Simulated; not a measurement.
# O8Na6Sb2, r2SCAN: a self-consistent calculation at fixed positions

Program: an electronic-structure code (development build), plane waves with its own PAW datasets. The cell is strained, with displaced atoms. It was generated, and needn't be a real material.

## Input

Lengths are in Å, energies in eV and positions fractional. Keys for the starting density, mixing and convergence are left out.

```yaml
crystal:
  lattice:
    - [5.644634, 0.074193, 0.066042]
    - [0.084435, 6.364453, -0.038872]
    - [-1.694713, -0.053162, 4.81357]
  atoms:
    - { symbol: O, position: [0.217099, 0.339986, 0.440852] }
    - { symbol: O, position: [0.766956, 0.348659, 0.023572] }
    - { symbol: O, position: [0.761251, 0.670434, 0.527333] }
    - { symbol: O, position: [0.237194, 0.644865, 0.985719] }
    - { symbol: Na, position: [0.508885, 0.388248, 0.246419] }
    - { symbol: Na, position: [0.496727, 0.613886, 0.74629] }
    - { symbol: Sb, position: [0.994036, 0.122208, 0.272398] }
    - { symbol: Sb, position: [0.992628, 0.86015, 0.746352] }
    - { symbol: O, position: [0.198166, 0.117321, 0.003922] }
    - { symbol: O, position: [0.793755, 0.091871, 0.509156] }
    - { symbol: O, position: [0.815187, 0.890029, 0.002314] }
    - { symbol: O, position: [0.200465, 0.889555, 0.494208] }
    - { symbol: Na, position: [0.487343, 0.865464, 0.242437] }
    - { symbol: Na, position: [0.49505, 0.111371, 0.751733] }
    - { symbol: Na, position: [0.985696, 0.626817, 0.240084] }
    - { symbol: Na, position: [0.006272, 0.379456, 0.75945] }
kpoints:
  mp_grid: { grid: [4, 3, 4], shift: [0.0, 0.5, 0.0] }
magnetization:
  spin_polarized: false
scf:
  occupations: { method: fermi_dirac }
  lower_state_search: "off"
hamiltonian:
  pseudopotentials: { kind: paw }
  xc: r2scan
basis:
  ecutwfc: 500
```

## Result

- Free energy: -26484.8088 eV per cell, -1655.3005 eV per atom (its zero depends on the PAW datasets)
- Energy extrapolated to zero smearing: -26484.8088 eV per cell
- Valence electrons: 132
- k-points at the start of the run: 26
- Spin: not polarised

Electrons near each atom are the smooth valence density's integral over a sphere (radii in Å: O 0.95, Na 1.40, Sb 1.40). The spheres may overlap, only waves up to 11 Å⁻¹ are summed, and the values aren't ionic charges.

| Atom | Electrons |
|---|---|
| O 1 | 5.80 |
| O 2 | 5.74 |
| O 3 | 5.84 |
| O 4 | 5.75 |
| Na 5 | 8.61 |
| Na 6 | 8.57 |
| Sb 7 | 14.06 |
| Sb 8 | 14.12 |
| O 9 | 5.76 |
| O 10 | 5.87 |
| O 11 | 5.89 |
| O 12 | 5.85 |
| Na 13 | 8.75 |
| Na 14 | 8.61 |
| Na 15 | 8.92 |
| Na 16 | 8.81 |

Long-wave Fourier components of the smooth valence density, as the integral over the cell of the density times exp(-iG·r), in electrons:

| h k l | d, Å | Re | Im |
|---|---|---|---|
| 0 1 0 | 6.362 | 9.83 | 2.44 |
| 1 0 0 | 5.345 | 18.1 | 0.72 |
| 0 0 1 | 4.833 | 0.04 | -1.39 |
| 1 0 -1 | 4.345 | 0.07 | -0.38 |
| 1 1 0 | 4.135 | 7.29 | 0.29 |
| 1 -1 0 | 4.051 | 9.46 | 0.49 |
| 0 1 -1 | 3.872 | 4.05 | -0.93 |
| 0 1 1 | 3.825 | -10.2 | 0.18 |
| 1 1 -1 | 3.636 | 9.63 | 2.78 |
| 1 -1 -1 | 3.541 | -10.3 | -0.35 |
| 0 2 0 | 3.181 | -2.05 | 0.35 |
| 1 0 1 | 3.121 | -1.56 | -0.93 |
| 1 1 1 | 2.807 | -2.11 | -0.99 |
| 1 -1 1 | 2.798 | -2.41 | -2.31 |

This state isn't known to be the ground state.
